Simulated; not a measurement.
# B3Pr3Pd9, a composed functional: a self-consistent calculation at fixed positions

Program: an electronic-structure code (development build), plane waves with its own PAW datasets. The cell is a slab in vacuum. It was generated, and needn't be a real material.

## Input

Lengths are in Å, energies in eV and positions fractional. Keys for the starting density, mixing and convergence are left out.

```yaml
crystal:
  lattice:
    - [4.232772, 0.0, 0.0]
    - [0.09097, 4.294385, 0.0]
    - [0.0, 0.0, 27.65220035]
  atoms:
    - { symbol: B, position: [0.472662, 0.466175, 0.32029597] }
    - { symbol: B, position: [0.497431, 0.522428, 0.47514413] }
    - { symbol: B, position: [0.401165, 0.507169, 0.60909426] }
    - { symbol: Pr, position: [0.952887, 0.965641, 0.38621008] }
    - { symbol: Pr, position: [0.917765, 0.966219, 0.53625064] }
    - { symbol: Pr, position: [0.904684, 0.958898, 0.69261036] }
    - { symbol: Pd, position: [0.436501, 0.524274, 0.39352933] }
    - { symbol: Pd, position: [0.454931, 0.468364, 0.54218578] }
    - { symbol: Pd, position: [0.396678, 0.484731, 0.69208417] }
    - { symbol: Pd, position: [0.975381, 0.510779, 0.3136124] }
    - { symbol: Pd, position: [0.967248, 0.487282, 0.47345199] }
    - { symbol: Pd, position: [0.922374, 0.446706, 0.61935412] }
    - { symbol: Pd, position: [0.509202, 0.96923, 0.30738964] }
    - { symbol: Pd, position: [0.486902, 0.051563, 0.46784939] }
    - { symbol: Pd, position: [0.444027, 0.979884, 0.6075402] }
kpoints:
  mp_grid: { grid: [4, 4, 1], shift: [0.0, 0.0, 0.0] }
magnetization:
  spin_polarized: false
scf:
  occupations: { method: gaussian, width: 0.0249 }
  lower_state_search: "off"
hamiltonian:
  pseudopotentials: { kind: paw }
  xc: { exchange: { b88: 0.77, pbe: 0.23 }, correlation: lyp }
efield:
  axis: 3
  dipole_correction: true
  amplitude: -0.022
basis:
  ecutwfc: 420
```

## Result

- Free energy: -84165.3249 eV per cell, -5611.0217 eV per atom (its zero depends on the PAW datasets)
- Energy extrapolated to zero smearing: -84165.3134 eV per cell
- Valence electrons: 210
- k-points at the start of the run: 10
- Spin: not polarised

Electrons near each atom are the smooth valence density's integral over a sphere (radii in Å: B 1.15, Pr 1.40, Pd 1.40). The spheres may overlap, only waves up to 11 Å⁻¹ are summed, and the values aren't ionic charges.

| Atom | Electrons |
|---|---|
| B 1 | 3.00 |
| B 2 | 3.51 |
| B 3 | 3.40 |
| Pr 4 | 10.52 |
| Pr 5 | 10.69 |
| Pr 6 | 10.44 |
| Pd 7 | 17.57 |
| Pd 8 | 18.06 |
| Pd 9 | 17.32 |
| Pd 10 | 17.42 |
| Pd 11 | 17.72 |
| Pd 12 | 17.57 |
| Pd 13 | 17.32 |
| Pd 14 | 17.68 |
| Pd 15 | 17.61 |

Long-wave Fourier components of the smooth valence density, as its integral over the cell times exp(-iG·r), in electrons:

| h k l | d, Å | Re | Im |
|---|---|---|---|
| 0 0 1 | 27.652 | -146 | -0.86 |
| 0 0 2 | 13.826 | 23.5 | -2.42 |
| 0 0 3 | 9.217 | 39.7 | 7.79 |
| 0 0 4 | 6.913 | -13.2 | -7.43 |
| 0 0 5 | 5.530 | -30.0 | -3.14 |
| 0 0 6 | 4.609 | 24.1 | 17.2 |
| 0 1 0 | 4.294 | -25.0 | -1.33 |
| 0 1 1 | 4.244 | 23.9 | -0.51 |
| 0 1 -1 | 4.244 | 11.4 | 8.13 |
| 1 0 0 | 4.232 | -23.6 | -2.20 |
| 1 0 1 | 4.183 | 21.6 | -0.24 |
| 1 0 -1 | 4.183 | 13.3 | 2.32 |
| 0 1 2 | 4.101 | -9.55 | -6.74 |
| 0 1 -2 | 4.101 | 4.28 | -9.05 |

This state isn't known to be the ground state.
